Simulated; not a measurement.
# YRu2Si2, PBE: a self-consistent calculation at fixed positions

Program: an electronic-structure code (development build), plane waves with its own PAW datasets. The cell is strained, with displaced atoms. It was generated, and needn't be a real material.

## Input

Lengths are in Å, energies in eV and positions fractional. Keys for the starting density, mixing and convergence are left out.

```yaml
crystal:
  lattice:
    - [0.001587, 4.179082, 0.031782]
    - [4.188322, 0.001587, 0.00832]
    - [2.085407, 2.053865, -4.748132]
  atoms:
    - { symbol: "Y", position: [0.981874, 0.936994, 0.058621] }
    - { symbol: Ru, position: [0.756411, 0.256724, 0.466136] }
    - { symbol: Ru, position: [0.325705, 0.793103, 0.419124] }
    - { symbol: Si, position: [0.412875, 0.390692, 0.196121] }
    - { symbol: Si, position: [0.664276, 0.620058, 0.751368] }
kpoints:
  mp_grid: { grid: [5, 5, 4], shift: [0.5, 0.0, 0.5] }
magnetization:
  spin_polarized: false
scf:
  occupations: { method: gaussian, width: 0.0907 }
  lower_state_search: "off"
hamiltonian:
  pseudopotentials: { kind: paw }
  xc: pbe
basis:
  ecutwfc: 420
```

## Result

- Free energy: -16880.1492 eV per cell, -3376.0298 eV per atom (its zero depends on the PAW datasets)
- Energy extrapolated to zero smearing: -16880.1417 eV per cell
- Valence electrons: 51
- k-points at the start of the run: 50
- Spin: not polarised

Electrons near each atom are the smooth valence density's integral over a sphere (radii in Å: Y 1.40, Ru 1.40, Si 1.40). The spheres may overlap, only waves up to 11 Å⁻¹ are summed, and the values aren't ionic charges.

| Atom | Electrons |
|---|---|
| Y 1 | 9.07 |
| Ru 2 | 15.36 |
| Ru 3 | 15.45 |
| Si 4 | 4.25 |
| Si 5 | 3.73 |

Long-wave Fourier components of the smooth valence density, as its integral over the cell times exp(-iG·r), in electrons:

| h k l | d, Å | Re | Im |
|---|---|---|---|
| 0 0 1 | 4.768 | -15.9 | -11.9 |
| 1 0 0 | 3.849 | -0.80 | 2.70 |
| 0 1 0 | 3.840 | 6.05 | 2.29 |
| 0 1 1 | 3.829 | 4.63 | -0.04 |
| 1 0 1 | 3.806 | 5.04 | -1.26 |
| 1 1 1 | 2.959 | -11.6 | 1.53 |
| 1 -1 0 | 2.957 | -11.9 | 0.04 |
| 1 0 -1 | 2.549 | 9.08 | -1.72 |
| 0 1 -1 | 2.537 | -0.06 | 4.90 |
| 1 1 0 | 2.530 | 17.7 | -4.14 |
| 0 1 2 | 2.527 | 1.99 | -2.80 |
| 1 -1 -1 | 2.522 | 18.3 | -6.66 |
| 1 0 2 | 2.511 | 4.91 | -1.83 |
| 1 -1 1 | 2.504 | 18.9 | 1.59 |

This state isn't known to be the ground state.
